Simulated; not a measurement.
# Sn2Au2Sr2, PBE0: a self-consistent calculation at fixed positions

Program: an electronic-structure code (development build), plane waves with its own PAW datasets. The cell is a known structure type with other elements put in, then strained and with its atoms displaced. It was generated, and needn't be a real material.

## Input

Lengths are in Å, energies in eV and positions fractional. Keys for the starting density, mixing and convergence are left out.

```yaml
crystal:
  lattice:
    - [2.332849, 4.203071, 0.049535]
    - [-2.246093, 4.152982, 0.093716]
    - [-0.07322, 0.137067, 7.644437]
  atoms:
    - { symbol: Sn, position: [0.367093, 0.343843, 0.828959] }
    - { symbol: Sn, position: [0.742718, 0.608653, 0.310281] }
    - { symbol: Au, position: [0.356417, 0.296652, 0.257779] }
    - { symbol: Au, position: [0.637641, 0.698961, 0.727442] }
    - { symbol: Sr, position: [0.928444, 0.061096, 0.078878] }
    - { symbol: Sr, position: [0.982886, 0.037335, 0.509295] }
kpoints:
  mp_grid: { grid: [3, 3, 1], shift: [0, 0, 0] }
magnetization:
  spin_polarized: false
scf:
  occupations: { method: fermi_dirac }
hamiltonian:
  pseudopotentials: { kind: paw }
  xc: pbe0
basis:
  ecutwfc: 420
```

## Result

The hybrid ran on the mesh above. Its free energy and density were then corrected to a 5×5×3 mesh, by adding the change that a PBE run showed between the two meshes.

- Free energy: -45448.6259 eV per cell, -7574.7710 eV per atom (its zero depends on the PAW datasets)
- Valence electrons: 86
- k-points at the start of the run: 5
- Spin: not polarised

Electrons near each atom are the smooth valence density's integral over a sphere (radii in Å: Sn 1.40, Au 1.40, Sr 1.40). The spheres may overlap, only waves up to 11 Å⁻¹ are summed, and the values aren't ionic charges.

| Atom | Electrons |
|---|---|
| Sn 1 | 12.28 |
| Sn 2 | 12.57 |
| Au 3 | 18.09 |
| Au 4 | 17.90 |
| Sr 5 | 8.24 |
| Sr 6 | 8.19 |

Long-wave Fourier components of the smooth valence density, as its integral over the cell times exp(-iG·r), in electrons:

| h k l | d, Å | Re | Im |
|---|---|---|---|
| 0 0 1 | 7.640 | -3.02 | -4.37 |
| 1 1 0 | 4.175 | -12.0 | 0.74 |
| 1 0 0 | 4.051 | -13.9 | 5.70 |
| 0 1 0 | 3.978 | -10.4 | -5.85 |
| 0 0 2 | 3.820 | -30.7 | 6.67 |
| 1 1 1 | 3.720 | 9.59 | 11.1 |
| 1 1 -1 | 3.611 | -5.99 | 7.63 |
| 1 0 -1 | 3.580 | 2.40 | 1.30 |
| 1 0 1 | 3.579 | -7.05 | -13.7 |
| 0 1 1 | 3.578 | -14.0 | -7.87 |
| 0 1 -1 | 3.480 | 14.0 | -7.20 |
| 1 1 2 | 2.869 | 17.6 | -7.81 |
| 0 1 2 | 2.803 | 23.9 | -12.2 |
| 1 0 -2 | 2.780 | 18.6 | 6.36 |

This state isn't known to be the ground state.
